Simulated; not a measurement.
# EuMo6S8, PBE: a self-consistent calculation at fixed positions

Program: an electronic-structure code (development build), plane waves with its own PAW datasets. The cell is disordered. It was generated, and needn't be a real material.

## Input

Lengths are in Å, energies in eV and positions fractional. Keys for the starting density, mixing and convergence are left out.

```yaml
crystal:
  lattice:
    - [7.140389, 0.160635, -0.582628]
    - [-0.469077, 6.224827, 0.767248]
    - [-0.130603, 0.078723, 6.698716]
  atoms:
    - { symbol: Eu, position: [0.755447, 0.833875, 0.781305] }
    - { symbol: Mo, position: [0.397427, 0.217962, 0.950151] }
    - { symbol: Mo, position: [0.342451, 0.720266, 0.945251] }
    - { symbol: Mo, position: [0.021799, 0.101155, 0.097274] }
    - { symbol: Mo, position: [0.916998, 0.543608, 0.19731] }
    - { symbol: Mo, position: [0.175845, 0.538935, 0.574748] }
    - { symbol: Mo, position: [0.370488, 0.907005, 0.334483] }
    - { symbol: S, position: [0.084972, 0.136658, 0.713213] }
    - { symbol: S, position: [0.828963, 0.357282, 0.560947] }
    - { symbol: S, position: [0.730849, 0.890196, 0.268421] }
    - { symbol: S, position: [0.5364, 0.463628, 0.631722] }
    - { symbol: S, position: [0.560765, 0.556346, 0.282044] }
    - { symbol: S, position: [0.292006, 0.321314, 0.297977] }
    - { symbol: S, position: [0.019723, 0.90867, 0.468155] }
    - { symbol: S, position: [0.753795, 0.337889, 0.898147] }
kpoints:
  mp_grid: { grid: [3, 3, 3], shift: [0.0, 0.5, 0.0] }
magnetization:
  spin_polarized: false
scf:
  occupations: { method: fermi_dirac }
  lower_state_search: "off"
hamiltonian:
  pseudopotentials: { kind: paw }
  xc: pbe
basis:
  ecutwfc: 420
```

## Result

- Free energy: -45704.1825 eV per cell, -3046.9455 eV per atom (its zero depends on the PAW datasets)
- Energy extrapolated to zero smearing: -45703.5599 eV per cell
- Valence electrons: 149
- k-points at the start of the run: 14
- Spin: not polarised

Electrons near each atom are the smooth valence density's integral over a sphere (radii in Å: Eu 1.40, Mo 1.40, S 1.32). The spheres may overlap, only waves up to 11 Å⁻¹ are summed, and the values aren't ionic charges.

| Atom | Electrons |
|---|---|
| Eu 1 | 14.72 |
| Mo 2 | 12.30 |
| Mo 3 | 12.18 |
| Mo 4 | 12.41 |
| Mo 5 | 12.29 |
| Mo 6 | 12.41 |
| Mo 7 | 12.32 |
| S 8 | 5.39 |
| S 9 | 5.40 |
| S 10 | 5.35 |
| S 11 | 5.47 |
| S 12 | 5.42 |
| S 13 | 5.34 |
| S 14 | 5.42 |
| S 15 | 5.44 |

Long-wave Fourier components of the smooth valence density, as its integral over the cell times exp(-iG·r), in electrons:

| h k l | d, Å | Re | Im |
|---|---|---|---|
| 1 0 0 | 7.121 | 4.25 | -8.91 |
| 0 0 1 | 6.610 | 9.76 | -3.48 |
| 0 1 0 | 6.224 | -2.13 | 8.36 |
| 1 0 -1 | 5.087 | 1.43 | 6.55 |
| 0 1 1 | 4.857 | 10.3 | -10.0 |
| 1 -1 0 | 4.805 | 6.66 | 5.17 |
| 1 0 1 | 4.634 | -11.8 | -2.96 |
| 1 1 0 | 4.576 | -5.10 | -5.98 |
| 0 1 -1 | 4.264 | 10.2 | -5.03 |
| 1 -1 -1 | 4.228 | 17.7 | -12.4 |
| 1 1 1 | 3.827 | -15.8 | -1.94 |
| 1 1 -1 | 3.701 | 17.0 | -9.23 |
| 1 -1 1 | 3.616 | -1.85 | 5.81 |
| 2 0 0 | 3.561 | -5.91 | 21.2 |

This state isn't known to be the ground state.
